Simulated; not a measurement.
# PbF3Cs, PBE: a self-consistent calculation at fixed positions

Program: an electronic-structure code (development build), plane waves with its own PAW datasets. The cell is strained, with displaced atoms. It was generated, and needn't be a real material.

## Input

Lengths are in Å, energies in eV and positions fractional. Keys for the starting density, mixing and convergence are left out.

```yaml
crystal:
  lattice:
    - [4.747096, 0.031294, 0.158074]
    - [0.031294, 4.850206, 0.026892]
    - [0.158074, 0.026892, 4.721039]
  atoms:
    - { symbol: Pb, position: [0.003694, 0.995765, 0.010466] }
    - { symbol: F, position: [0.479212, 0.993127, 0.00243] }
    - { symbol: F, position: [0.032277, 0.491156, 0.994698] }
    - { symbol: F, position: [0.994363, 0.962249, 0.505542] }
    - { symbol: Cs, position: [0.480726, 0.508431, 0.486527] }
kpoints:
  mp_grid: { grid: [4, 4, 4], shift: [0.0, 0.5, 0.0] }
magnetization:
  spin_polarized: false
scf:
  occupations: { method: fermi_dirac }
  lower_state_search: "off"
hamiltonian:
  pseudopotentials: { kind: paw }
  xc: pbe
basis:
  ecutwfc: 420
```

## Result

- Free energy: -20006.3313 eV per cell, -4001.2663 eV per atom (its zero depends on the PAW datasets)
- Energy extrapolated to zero smearing: -20006.3313 eV per cell
- Valence electrons: 44
- k-points at the start of the run: 32
- Spin: not polarised

Electrons near each atom are the smooth valence density's integral over a sphere (radii in Å: Pb 1.40, F 0.96, Cs 1.40). The spheres may overlap, only waves up to 11 Å⁻¹ are summed, and the values aren't ionic charges.

| Atom | Electrons |
|---|---|
| Pb 1 | 11.89 |
| F 2 | 6.69 |
| F 3 | 6.67 |
| F 4 | 6.69 |
| Cs 5 | 6.69 |

Long-wave Fourier components of the smooth valence density, as the integral over the cell of the density times exp(-iG·r), in electrons:

| h k l | d, Å | Re | Im |
|---|---|---|---|
| 0 1 0 | 4.850 | 11.2 | 2.04 |
| 1 0 0 | 4.739 | 11.3 | -2.81 |
| 0 0 1 | 4.713 | 11.3 | -0.80 |
| 1 0 1 | 3.459 | 6.25 | -1.62 |
| 1 1 0 | 3.411 | 6.19 | 1.76 |
| 0 1 1 | 3.398 | 6.36 | -1.76 |
| 1 -1 0 | 3.368 | 6.17 | 0.07 |
| 0 1 -1 | 3.362 | 6.26 | -1.11 |
| 1 0 -1 | 3.236 | 5.64 | -2.10 |
| 1 1 1 | 2.839 | -11.4 | -2.33 |
| 1 -1 1 | 2.794 | -11.2 | 0.63 |
| 1 1 -1 | 2.693 | -10.8 | -1.09 |
| 1 -1 -1 | 2.690 | -10.9 | 1.76 |
| 0 2 0 | 2.425 | 21.4 | 3.27 |

This state isn't known to be the ground state.
